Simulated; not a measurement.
# O12Cl4Cu2V2, PBE +U: a self-consistent calculation at fixed positions

Program: an electronic-structure code (development build), plane waves with its own PAW datasets. The cell is a known structure type with other elements put in, at an estimated volume. It was generated, and needn't be a real material.

## Input

Lengths are in Å, energies in eV and positions fractional. Keys for the starting density, mixing and convergence are left out.

```yaml
crystal:
  lattice:
    - [3.80495624, 3.80495624, 7.60991248]
    - [-3.80495624, 3.80495624, 0.0]
    - [3.80495624, 3.80495624, 0.0]
  atoms:
    - { symbol: O, position: [0.0, 0.736, 0.264] }
    - { symbol: O, position: [0.5, 0.236, 0.264] }
    - { symbol: O, position: [0.0, 0.264, 0.264] }
    - { symbol: O, position: [0.5, 0.764, 0.264] }
    - { symbol: O, position: [0.0, 0.264, 0.736] }
    - { symbol: O, position: [0.5, 0.764, 0.736] }
    - { symbol: O, position: [0.0, 0.736, 0.736] }
    - { symbol: O, position: [0.5, 0.236, 0.736] }
    - { symbol: O, position: [0.264, 0.0, 0.736] }
    - { symbol: O, position: [0.764, 0.5, 0.736] }
    - { symbol: O, position: [0.236, 0.5, 0.264] }
    - { symbol: O, position: [0.736, 0.0, 0.264] }
    - { symbol: Cl, position: [0.25, 0.0, 0.25] }
    - { symbol: Cl, position: [0.75, 0.5, 0.25] }
    - { symbol: Cl, position: [0.25, 0.5, 0.75] }
    - { symbol: Cl, position: [0.75, 0.0, 0.75] }
    - { symbol: Cu, position: [0.0, 0.5, 0.5], spin: 1.0 }
    - { symbol: Cu, position: [0.5, 0.0, 0.5], spin: 1.0 }
    - { symbol: V, position: [0.0, 0.0, 0.0], spin: -2.0 }
    - { symbol: V, position: [0.5, 0.5, 0.0], spin: -2.0 }
kpoints:
  mp_grid: { grid: [3, 4, 4], shift: [0.5, 0.0, 0.0] }
magnetization:
  spin_polarized: true
scf:
  occupations: { method: gaussian, width: 0.0199 }
hamiltonian:
  pseudopotentials: { kind: paw }
  xc: pbe
  hubbard:
    projectors: all-electron-ortho-atomic
    sites:
      - { species: Cu, l: d, u_eff: 1.29 }
      - { species: V, l: d, u_eff: 5.51 }
      - { species: O, l: p, u_eff: 2.3 }
basis:
  ecutwfc: 420
```

## Result

- Free energy: -30147.0645 eV per cell, -1507.3532 eV per atom (its zero depends on the PAW datasets)
- Energy extrapolated to zero smearing: -30147.0643 eV per cell
- Valence electrons: 164
- k-points at the start of the run: 26 (the crystal's symmetry wasn't imposed)
- Spin: collinear
- Total spin moment of the cell: about 16.0 μB

Electrons near each atom are the smooth valence density's integral over a sphere (radii in Å: O 0.95, Cl 1.28, Cu 1.40, V 1.40). The spheres may overlap, only waves up to 11 Å⁻¹ are summed, and the values aren't ionic charges. The spin moments are the program's own, from other spheres that don't overlap.

| Atom | Electrons | Spin moment, μB |
|---|---|---|
| O 1 | 5.51 | 0.94 |
| O 2 | 5.51 | 0.94 |
| O 3 | 5.52 | 0.91 |
| O 4 | 5.52 | 0.91 |
| O 5 | 5.51 | 0.95 |
| O 6 | 5.51 | 0.95 |
| O 7 | 5.52 | 0.92 |
| O 8 | 5.52 | 0.92 |
| O 9 | 5.52 | 0.91 |
| O 10 | 5.52 | 0.91 |
| O 11 | 5.51 | 0.92 |
| O 12 | 5.51 | 0.92 |
| Cl 13 | 6.00 | 0.88 |
| Cl 14 | 6.00 | 0.88 |
| Cl 15 | 5.87 | 1.08 |
| Cl 16 | 5.87 | 1.08 |
| Cu 17 | 21.15 | 1.17 |
| Cu 18 | 21.15 | 1.17 |
| V 19 | 12.54 | -1.41 |
| V 20 | 12.54 | -1.41 |

Long-wave Fourier components of the smooth valence density, as its integral over the cell times exp(-iG·r), in electrons:

| h k l | d, Å | Re | Im |
|---|---|---|---|
| 0 0 1 | 4.394 | -18.0 | 0.03 |
| 1 1 0 | 4.394 | -18.0 | 0.02 |
| 1 -1 0 | 4.394 | -18.0 | 0.02 |
| 2 0 1 | 4.394 | -18.0 | -0.04 |
| 1 1 1 | 3.805 | 52.0 | 0.00 |
| 1 -1 1 | 3.805 | 52.3 | 0.00 |
| 2 0 0 | 3.805 | 52.0 | 0.00 |
| 0 2 0 | 2.691 | 37.9 | 0.00 |
| 1 1 -1 | 2.691 | 37.9 | 0.00 |
| 1 -1 -1 | 2.691 | 38.2 | 0.00 |
| 2 0 2 | 2.691 | 37.9 | 0.00 |
| 3 1 1 | 2.691 | 38.2 | 0.00 |
| 3 -1 1 | 2.691 | 37.9 | 0.00 |
| 0 2 1 | 2.295 | -10.5 | -0.37 |

This state isn't known to be the ground state.
